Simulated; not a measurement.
# Na2S2Mn2, HSE06: a self-consistent calculation at fixed positions

Program: an electronic-structure code (development build), plane waves with its own PAW datasets. The cell is a known structure type with other elements put in, at an estimated volume. It was generated, and needn't be a real material.

## Input

Lengths are in Å, energies in eV and positions fractional. Keys for the starting density, mixing and convergence are left out.

```yaml
crystal:
  lattice:
    - [4.125633, 0.0, 0.0]
    - [0.0, 4.125633, 0.0]
    - [0.0, 0.0, 7.237906]
  atoms:
    - { symbol: Na, position: [0.0, 0.5, 0.656] }
    - { symbol: Na, position: [0.5, 0.0, 0.344] }
    - { symbol: S, position: [0.0, 0.5, 0.196] }
    - { symbol: S, position: [0.5, 0.0, 0.804] }
    - { symbol: Mn, position: [0.0, 0.0, 0.0] }
    - { symbol: Mn, position: [0.5, 0.5, 0.0] }
kpoints:
  mp_grid: { grid: [3, 3, 2], shift: [0, 0, 0] }
magnetization:
  spin_polarized: false
scf:
  occupations: { method: cold, width: 0.018 }
hamiltonian:
  pseudopotentials: { kind: paw }
  xc: hse06
basis:
  ecutwfc: 420
```

## Result

The hybrid ran on the mesh above. Its free energy and density were then corrected to a 4×4×3 mesh, by adding the change that a PBE run showed between the two meshes.

- Free energy: -12571.4218 eV per cell, -2095.2370 eV per atom (its zero depends on the PAW datasets)
- Valence electrons: 60
- k-points at the start of the run: 6
- Spin: not polarised

Electrons near each atom are the smooth valence density's integral over a sphere (radii in Å: Na 1.40, S 1.32, Mn 1.40). The spheres may overlap, only waves up to 11 Å⁻¹ are summed, and the values aren't ionic charges.

| Atom | Electrons |
|---|---|
| Na 1 | 8.23 |
| Na 2 | 8.23 |
| S 3 | 5.33 |
| S 4 | 5.33 |
| Mn 5 | 14.30 |
| Mn 6 | 14.30 |

Long-wave Fourier components of the smooth valence density, as its integral over the cell times exp(-iG·r), in electrons:

| h k l | d, Å | Re | Im |
|---|---|---|---|
| 0 0 1 | 7.238 | 22.3 | 0.00 |
| 0 0 2 | 3.619 | 12.1 | 0.00 |
| 0 1 1 | 3.584 | 0.00 | -5.42 |
| 0 1 -1 | 3.584 | 0.00 | 5.42 |
| 1 0 1 | 3.584 | 0.00 | 5.42 |
| 1 0 -1 | 3.584 | 0.00 | -5.42 |
| 1 1 0 | 2.917 | 2.13 | 0.00 |
| 1 -1 0 | 2.917 | 2.13 | 0.00 |
| 0 1 2 | 2.721 | 0.00 | 14.3 |
| 0 1 -2 | 2.721 | 0.00 | -14.3 |
| 1 0 2 | 2.721 | 0.00 | -14.3 |
| 1 0 -2 | 2.721 | 0.00 | 14.3 |
| 1 1 1 | 2.706 | 25.1 | 0.00 |
| 1 1 -1 | 2.706 | 25.1 | 0.00 |

This state isn't known to be the ground state.
